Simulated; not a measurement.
# OsFe, r2SCAN +U with spin-orbit coupling: a self-consistent calculation at fixed positions

Program: an electronic-structure code (development build), plane waves with its own PAW datasets. The cell is a known structure type with other elements put in, then strained and with its atoms displaced. It was generated, and needn't be a real material.

## Input

Lengths are in Å, energies in eV and positions fractional. Keys for the starting density, mixing and convergence are left out.

```yaml
crystal:
  lattice:
    - [2.979178, -0.005083, -0.033671]
    - [-0.005083, 2.980053, -0.060575]
    - [-0.033671, -0.060575, 2.946111]
  atoms:
    - { symbol: Os, position: [0.040251, 0.940289, 0.993942], spin: 2, spin_axis: [-0.01143, -0.02056, 0.99972] }
    - { symbol: Fe, position: [0.425812, 0.501678, 0.508224], spin: -4, spin_axis: [-0.01143, -0.02056, 0.99972] }
kpoints:
  mp_grid: { grid: [6, 6, 6], shift: [0.0, 0.0, 0.0] }
magnetization:
  noncollinear: true
  spin_orbit: true
scf:
  occupations: { method: cold, width: 0.0228 }
hamiltonian:
  pseudopotentials: { kind: paw_fr }
  xc: r2scan
  hubbard:
    projectors: all-electron-ortho-atomic
    sites: [{ species: Fe, l: d, u_eff: 3.34 }]
basis:
  ecutwfc: 500
```

## Result

- Free energy: -15854.3736 eV per cell, -7927.1868 eV per atom (its zero depends on the PAW datasets)
- Energy extrapolated to zero smearing: -15854.3736 eV per cell
- Valence electrons: 32
- k-points at the start of the run: 216
- Spin: spinor wavefunctions
- Total spin moment of the cell: about (0.0, 0.1, -3.3) μB

Electrons near each atom are the smooth valence density's integral over a sphere (radii in Å: Os 1.40, Fe 1.40). The spheres may overlap, only waves up to 11 Å⁻¹ are summed, and the values aren't ionic charges. The spin moments are the program's own, under a smooth weight round each atom that overlaps its neighbours', so an atom can show some of a neighbour's spin and they needn't add up to the total.

| Atom | Electrons | Spin moment (x, y, z), μB |
|---|---|---|
| Os 1 | 15.17 | 0.01, 0.01, -0.31 |
| Fe 2 | 16.36 | 0.03, 0.06, -2.89 |

Eigenvalues of the Hubbard occupation matrices (spin and orbital together):

- Fe 2 3d: 0.13 0.14 0.29 0.52 0.65 0.90 0.94 0.96 0.99 0.99

Long-wave Fourier components of the smooth valence density, as its integral over the cell times exp(-iG·r), in electrons:

| h k l | d, Å | Re | Im |
|---|---|---|---|
| 1 0 0 | 2.979 | -1.40 | -7.43 |
| 0 1 0 | 2.978 | -2.95 | 3.46 |
| 0 0 1 | 2.944 | -2.34 | 0.93 |
| 0 1 -1 | 2.138 | 14.3 | 2.25 |
| 1 0 -1 | 2.118 | 13.1 | 2.77 |
| 1 -1 0 | 2.110 | 12.3 | 0.74 |
| 1 1 0 | 2.102 | 13.4 | 4.55 |
| 1 0 1 | 2.070 | 13.2 | 2.33 |
| 0 1 1 | 2.052 | 13.4 | 1.60 |
| 1 1 -1 | 1.748 | -2.54 | -3.22 |
| 1 -1 1 | 1.726 | -3.42 | -5.02 |
| 1 -1 -1 | 1.705 | -3.22 | -5.78 |
| 1 1 1 | 1.675 | -2.93 | -2.15 |
| 2 0 0 | 1.489 | 5.68 | 3.49 |

This state isn't known to be the ground state.
